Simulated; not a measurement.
# PdMn3N, a composed functional: a self-consistent calculation at fixed positions

Program: an electronic-structure code (development build), plane waves with its own PAW datasets. The cell is strained, with displaced atoms. It was generated, and needn't be a real material.

## Input

Lengths are in Å, energies in eV and positions fractional. Keys for the starting density, mixing and convergence are left out.

```yaml
crystal:
  lattice:
    - [3.808063, 0.005324, -0.042753]
    - [0.005324, 3.820801, 0.019325]
    - [-0.042753, 0.019325, 3.837004]
  atoms:
    - { symbol: Pd, position: [0.009867, 0.052156, 0.97379], spin: 1.0 }
    - { symbol: Mn, position: [0.003695, 0.529359, 0.472562], spin: 4.5 }
    - { symbol: Mn, position: [0.476936, 0.01297, 0.524925], spin: 4.5 }
    - { symbol: Mn, position: [0.464184, 0.535492, 0.042338], spin: 4.5 }
    - { symbol: "N", position: [0.507459, 0.459837, 0.517947] }
kpoints:
  mp_grid: { grid: [5, 5, 5], shift: [0, 0, 0] }
magnetization:
  spin_polarized: true
scf:
  occupations: { method: fermi_dirac }
hamiltonian:
  pseudopotentials: { kind: paw }
  xc:
    exchange: pbe
    correlation: pbe
    exx: { coeff: 0.464, omega: 0.31 }
basis:
  ecutwfc: 420
```

## Result

- Free energy: -19055.6345 eV per cell, -3811.1269 eV per atom (its zero depends on the PAW datasets)
- Energy extrapolated to zero smearing: -19055.6122 eV per cell
- Valence electrons: 68
- k-points at the start of the run: 63
- Spin: collinear
- Total spin moment of the cell: about 4.1 μB

Electrons near each atom are the smooth valence density's integral over a sphere (radii in Å: Pd 1.40, Mn 1.40, N 1.02). The spheres may overlap, only waves up to 11 Å⁻¹ are summed, and the values aren't ionic charges. The spin moments are the program's own, from other spheres that don't overlap.

| Atom | Electrons | Spin moment, μB |
|---|---|---|
| Pd 1 | 17.76 | 0.11 |
| Mn 2 | 15.07 | 3.61 |
| Mn 3 | 15.34 | 3.25 |
| Mn 4 | 15.11 | -3.46 |
| N 5 | 5.48 | -0.05 |

Long-wave Fourier components of the smooth valence density, as its integral over the cell times exp(-iG·r), in electrons:

| h k l | d, Å | Re | Im |
|---|---|---|---|
| 0 0 1 | 3.836 | -2.18 | -0.58 |
| 0 1 0 | 3.821 | -2.11 | -1.63 |
| 1 0 0 | 3.807 | -1.55 | -5.27 |
| 1 0 -1 | 2.733 | 4.88 | -2.07 |
| 0 1 1 | 2.721 | 5.47 | 5.52 |
| 1 1 0 | 2.701 | 3.52 | -2.00 |
| 0 1 -1 | 2.693 | 2.10 | -8.41 |
| 1 -1 0 | 2.693 | 3.06 | 2.28 |
| 1 0 1 | 2.673 | 4.13 | -0.57 |
| 1 -1 -1 | 2.228 | 28.4 | 9.82 |
| 1 1 -1 | 2.217 | 28.6 | -4.36 |
| 1 1 1 | 2.199 | 30.1 | -5.35 |
| 1 -1 1 | 2.181 | 29.2 | 9.20 |
| 0 0 2 | 1.918 | 28.3 | -1.64 |

This state isn't known to be the ground state.
